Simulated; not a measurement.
# F24Pd4Cd4, a composed functional: a self-consistent calculation at fixed positions

Program: an electronic-structure code (development build), plane waves with its own PAW datasets. The cell is a slab in vacuum. It was generated, and needn't be a real material.

## Input

Lengths are in Å, energies in eV and positions fractional. Keys for the starting density, mixing and convergence are left out.

```yaml
crystal:
  lattice:
    - [5.626475, 0.0, 0.0]
    - [0.0707, 5.033657, 0.0]
    - [0.0, 0.0, 24.550842]
  atoms:
    - { symbol: F, position: [0.857568, 0.362733, 0.037051], spin: 0.0 }
    - { symbol: F, position: [0.269897, 0.805492, 0.187031], spin: 0.0 }
    - { symbol: F, position: [0.645666, 0.273117, 0.338101], spin: 0.0 }
    - { symbol: F, position: [0.010433, 0.742202, 0.492801], spin: 0.0 }
    - { symbol: F, position: [0.097492, 0.296265, 0.112796], spin: 0.0 }
    - { symbol: F, position: [0.509506, 0.738871, 0.277007], spin: 0.0 }
    - { symbol: F, position: [0.916329, 0.278213, 0.428778], spin: 0.0 }
    - { symbol: F, position: [0.348933, 0.675064, 0.58854], spin: 0.0 }
    - { symbol: F, position: [0.97067, 0.82216, 0.075626], spin: 0.0 }
    - { symbol: F, position: [0.376825, 0.313612, 0.227495], spin: 0.0 }
    - { symbol: F, position: [0.781404, 0.798951, 0.379947], spin: 0.0 }
    - { symbol: F, position: [0.176301, 0.310648, 0.548229], spin: 0.0 }
    - { symbol: F, position: [0.390455, 0.953983, 0.088837], spin: 0.0 }
    - { symbol: F, position: [0.836189, 0.482639, 0.223688], spin: 0.0 }
    - { symbol: F, position: [0.224332, 0.913172, 0.390914], spin: 0.0 }
    - { symbol: F, position: [0.652996, 0.447762, 0.543962], spin: 0.0 }
    - { symbol: F, position: [0.572718, 0.514682, 0.13091], spin: 0.0 }
    - { symbol: F, position: [0.99016, 0.008199, 0.283686], spin: 0.0 }
    - { symbol: F, position: [0.360578, 0.434891, 0.443223], spin: 0.0 }
    - { symbol: F, position: [0.824087, 0.915951, 0.601994], spin: 0.0 }
    - { symbol: F, position: [0.281196, 0.440554, 0.027352], spin: 0.0 }
    - { symbol: F, position: [0.757727, 0.921533, 0.183527], spin: 0.0 }
    - { symbol: F, position: [0.119298, 0.423396, 0.345595], spin: 0.0 }
    - { symbol: F, position: [0.53778, 0.88926, 0.493385], spin: 0.0 }
    - { symbol: Pd, position: [0.162424, 0.130662, 0.047328], spin: 1.0 }
    - { symbol: Pd, position: [0.522183, 0.606679, 0.214685], spin: 1.0 }
    - { symbol: Pd, position: [0.972216, 0.115432, 0.356429], spin: 1.0 }
    - { symbol: Pd, position: [0.348598, 0.602299, 0.51901], spin: 1.0 }
    - { symbol: Cd, position: [0.617321, 0.657394, 0.035707], spin: 0.0 }
    - { symbol: Cd, position: [0.014099, 0.13777, 0.206993], spin: 0.0 }
    - { symbol: Cd, position: [0.47751, 0.579434, 0.374097], spin: 0.0 }
    - { symbol: Cd, position: [0.804882, 0.021624, 0.516999], spin: 0.0 }
kpoints:
  mp_grid: { grid: [3, 4, 1], shift: [0.5, 0.5, 0.0] }
magnetization:
  spin_polarized: true
scf:
  occupations: { method: fermi_dirac }
hamiltonian:
  pseudopotentials: { kind: paw }
  xc: { exchange: rpbe, correlation: pbe }
basis:
  ecutwfc: 420
```

## Result

- Free energy: -80395.2224 eV per cell, -2512.3507 eV per atom (its zero depends on the PAW datasets)
- Energy extrapolated to zero smearing: -80395.0992 eV per cell
- Valence electrons: 320
- k-points at the start of the run: 6
- Spin: collinear

Electrons near each atom are the smooth valence density's integral over a sphere (radii in Å: F 0.96, Pd 1.40, Cd 1.40). The spheres may overlap, only waves up to 11 Å⁻¹ are summed, and the values aren't ionic charges. The spin moments are the program's own, from other spheres that don't overlap.

| Atom | Electrons | Spin moment, μB |
|---|---|---|
| F 1 | 6.72 | 0.00 |
| F 2 | 6.73 | 0.00 |
| F 3 | 6.71 | 0.00 |
| F 4 | 6.72 | 0.01 |
| F 5 | 6.70 | 0.20 |
| F 6 | 6.88 | 0.00 |
| F 7 | 6.64 | 0.00 |
| F 8 | 6.71 | 0.05 |
| F 9 | 6.63 | 0.00 |
| F 10 | 6.82 | 0.00 |
| F 11 | 6.71 | 0.00 |
| F 12 | 6.65 | 0.00 |
| F 13 | 6.68 | 0.03 |
| F 14 | 6.77 | 0.00 |
| F 15 | 6.68 | 0.00 |
| F 16 | 6.63 | 0.01 |
| F 17 | 6.64 | 0.00 |
| F 18 | 6.79 | 0.00 |
| F 19 | 6.74 | 0.00 |
| F 20 | 6.50 | 0.40 |
| F 21 | 6.80 | 0.01 |
| F 22 | 6.73 | 0.00 |
| F 23 | 6.77 | 0.00 |
| F 24 | 6.91 | 0.01 |
| Pd 25 | 18.14 | 0.27 |
| Pd 26 | 18.94 | 0.00 |
| Pd 27 | 18.08 | 0.00 |
| Pd 28 | 18.07 | 0.03 |
| Cd 29 | 18.57 | 0.00 |
| Cd 30 | 19.06 | 0.00 |
| Cd 31 | 18.97 | 0.00 |
| Cd 32 | 19.40 | 0.02 |

Long-wave Fourier components of the smooth valence density, as its integral over the cell times exp(-iG·r), in electrons:

| h k l | d, Å | Re | Im |
|---|---|---|---|
| 0 0 1 | 24.551 | -45.9 | -145 |
| 0 0 2 | 12.275 | 51.8 | -30.9 |
| 0 0 3 | 8.184 | -15.7 | -14.5 |
| 0 0 4 | 6.138 | 29.3 | -45.0 |
| 1 0 0 | 5.626 | -2.56 | 0.21 |
| 1 0 1 | 5.484 | 3.60 | -11.6 |
| 1 0 -1 | 5.484 | 4.04 | -4.97 |
| 1 0 2 | 5.114 | -9.67 | -3.35 |
| 1 0 -2 | 5.114 | -1.39 | -8.11 |
| 0 1 0 | 5.034 | -10.8 | 10.4 |
| 0 1 1 | 4.931 | -8.93 | -7.87 |
| 0 1 -1 | 4.931 | 5.40 | -15.0 |
| 0 0 5 | 4.910 | 34.0 | 1.08 |
| 0 1 2 | 4.657 | 1.96 | 7.21 |

This state isn't known to be the ground state.
